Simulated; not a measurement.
# EuBAl4Si2, PBEsol: a self-consistent calculation at fixed positions

Program: an electronic-structure code (development build), plane waves with its own PAW datasets. The cell is a known structure type with other elements put in, at an estimated volume. It was generated, and needn't be a real material.

## Input

Lengths are in Å, energies in eV and positions fractional. Keys for the starting density, mixing and convergence are left out.

```yaml
crystal:
  lattice:
    - [4.12574398, 0.0, 0.0]
    - [0.0, 4.12574398, 0.0]
    - [0.0, 0.0, 8.18924725]
  atoms:
    - { symbol: Eu, position: [0.0, 0.0, 0.5] }
    - { symbol: B, position: [0.0, 0.0, 0.0] }
    - { symbol: Al, position: [0.0, 0.5, 0.168] }
    - { symbol: Al, position: [0.5, 0.0, 0.168] }
    - { symbol: Al, position: [0.0, 0.5, 0.832] }
    - { symbol: Al, position: [0.5, 0.0, 0.832] }
    - { symbol: Si, position: [0.5, 0.5, 0.3574] }
    - { symbol: Si, position: [0.5, 0.5, 0.6426] }
kpoints:
  mp_grid: { grid: [4, 4, 3], shift: [0.0, 0.0, 0.0] }
magnetization:
  spin_polarized: false
scf:
  occupations: { method: fermi_dirac }
  lower_state_search: "off"
hamiltonian:
  pseudopotentials: { kind: paw }
  xc: pbesol
basis:
  ecutwfc: 420
```

## Result

- Free energy: -12152.6006 eV per cell, -1519.0751 eV per atom (its zero depends on the PAW datasets)
- Energy extrapolated to zero smearing: -12152.1738 eV per cell
- Valence electrons: 40
- k-points at the start of the run: 12
- Spin: not polarised

Electrons near each atom are the smooth valence density's integral over a sphere (radii in Å: Eu 1.40, B 1.15, Al 1.40, Si 1.40). The spheres may overlap, only waves up to 11 Å⁻¹ are summed, and the values aren't ionic charges.

| Atom | Electrons |
|---|---|
| Eu 1 | 14.82 |
| B 2 | 2.55 |
| Al 3 | 2.12 |
| Al 4 | 2.12 |
| Al 5 | 2.12 |
| Al 6 | 2.12 |
| Si 7 | 3.54 |
| Si 8 | 3.54 |

Long-wave Fourier components of the smooth valence density, as its integral over the cell times exp(-iG·r), in electrons:

| h k l | d, Å | Re | Im |
|---|---|---|---|
| 0 0 1 | 8.189 | -12.3 | 0.00 |
| 0 1 0 | 4.126 | 9.99 | 0.00 |
| 1 0 0 | 4.126 | 9.99 | 0.00 |
| 0 0 2 | 4.095 | 10.7 | 0.00 |
| 0 1 1 | 3.685 | -7.36 | 0.00 |
| 0 1 -1 | 3.685 | -7.36 | 0.00 |
| 1 0 1 | 3.685 | -7.36 | 0.00 |
| 1 0 -1 | 3.685 | -7.36 | 0.00 |
| 1 1 0 | 2.917 | 11.0 | 0.00 |
| 1 -1 0 | 2.917 | 11.0 | 0.00 |
| 0 1 2 | 2.906 | 11.1 | 0.00 |
| 0 1 -2 | 2.906 | 11.1 | 0.00 |
| 1 0 2 | 2.906 | 11.1 | 0.00 |
| 1 0 -2 | 2.906 | 11.1 | 0.00 |

This state isn't known to be the ground state.
